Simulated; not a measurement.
# Hg8I4O4, PBE: a self-consistent calculation at fixed positions

Program: an electronic-structure code (development build), plane waves with its own PAW datasets. The cell is disordered. It was generated, and needn't be a real material.

## Input

Lengths are in Å, energies in eV and positions fractional. Keys for the starting density, mixing and convergence are left out.

```yaml
crystal:
  lattice:
    - [8.500717, -0.027093, -0.387507]
    - [-0.349326, 7.713476, -0.359964]
    - [0.69682, 0.183599, 6.309279]
  atoms:
    - { symbol: Hg, position: [0.87061, 0.49616, 0.266666] }
    - { symbol: Hg, position: [0.255546, 0.951397, 0.711424] }
    - { symbol: Hg, position: [0.898687, 0.837626, 0.548339] }
    - { symbol: Hg, position: [0.259375, 0.559457, 0.559893] }
    - { symbol: Hg, position: [0.549857, 0.885676, 0.393594] }
    - { symbol: Hg, position: [0.060682, 0.212031, 0.472877] }
    - { symbol: Hg, position: [0.529136, 0.294224, 0.581501] }
    - { symbol: Hg, position: [0.95775, 0.079368, 0.99816] }
    - { symbol: I, position: [0.844963, 0.462332, 0.767963] }
    - { symbol: I, position: [0.538183, 0.363831, 0.084809] }
    - { symbol: I, position: [0.311068, 0.692319, 0.083806] }
    - { symbol: I, position: [0.603363, 0.982819, 0.878821] }
    - { symbol: O, position: [0.228754, 0.255335, 0.070077] }
    - { symbol: O, position: [0.768227, 0.147045, 0.344893] }
    - { symbol: O, position: [0.538462, 0.658846, 0.712973] }
    - { symbol: O, position: [0.673823, 0.690491, 0.074752] }
kpoints:
  mp_grid: { grid: [2, 3, 3], shift: [0.5, 0.5, 0.0] }
magnetization:
  spin_polarized: false
scf:
  occupations: { method: fermi_dirac }
  lower_state_search: "off"
hamiltonian:
  pseudopotentials: { kind: paw }
  xc: pbe
basis:
  ecutwfc: 420
```

## Result

- Free energy: -142812.0454 eV per cell, -8925.7528 eV per atom (its zero depends on the PAW datasets)
- Energy extrapolated to zero smearing: -142811.8498 eV per cell
- Valence electrons: 252
- k-points at the start of the run: 9
- Spin: not polarised

Electrons near each atom are the smooth valence density's integral over a sphere (radii in Å: Hg 1.40, I 1.40, O 0.95). The spheres may overlap, only waves up to 11 Å⁻¹ are summed, and the values aren't ionic charges.

| Atom | Electrons |
|---|---|
| Hg 1 | 18.39 |
| Hg 2 | 18.44 |
| Hg 3 | 18.44 |
| Hg 4 | 18.41 |
| Hg 5 | 18.34 |
| Hg 6 | 18.37 |
| Hg 7 | 18.39 |
| Hg 8 | 18.37 |
| I 9 | 14.96 |
| I 10 | 14.85 |
| I 11 | 14.96 |
| I 12 | 14.91 |
| O 13 | 5.26 |
| O 14 | 5.32 |
| O 15 | 5.29 |
| O 16 | 5.30 |

Long-wave Fourier components of the smooth valence density, as the integral over the cell of the density times exp(-iG·r), in electrons:

| h k l | d, Å | Re | Im |
|---|---|---|---|
| 1 0 0 | 8.483 | -6.33 | 12.6 |
| 0 1 0 | 7.720 | 3.72 | -4.10 |
| 0 0 1 | 6.336 | -25.0 | 12.1 |
| 1 -1 0 | 5.842 | -5.98 | 11.6 |
| 1 1 0 | 5.586 | 11.0 | -14.2 |
| 1 0 1 | 5.238 | 4.02 | 3.38 |
| 0 1 -1 | 4.945 | 6.60 | -19.8 |
| 1 0 -1 | 4.929 | -22.1 | 11.8 |
| 0 1 1 | 4.852 | -2.27 | 13.5 |
| 1 -1 1 | 4.425 | 19.0 | 0.33 |
| 1 1 1 | 4.249 | 14.6 | -6.50 |
| 2 0 0 | 4.242 | 16.5 | 11.5 |
| 1 -1 -1 | 4.175 | -18.3 | -1.66 |
| 1 1 -1 | 4.134 | 22.2 | -20.7 |

This state isn't known to be the ground state.
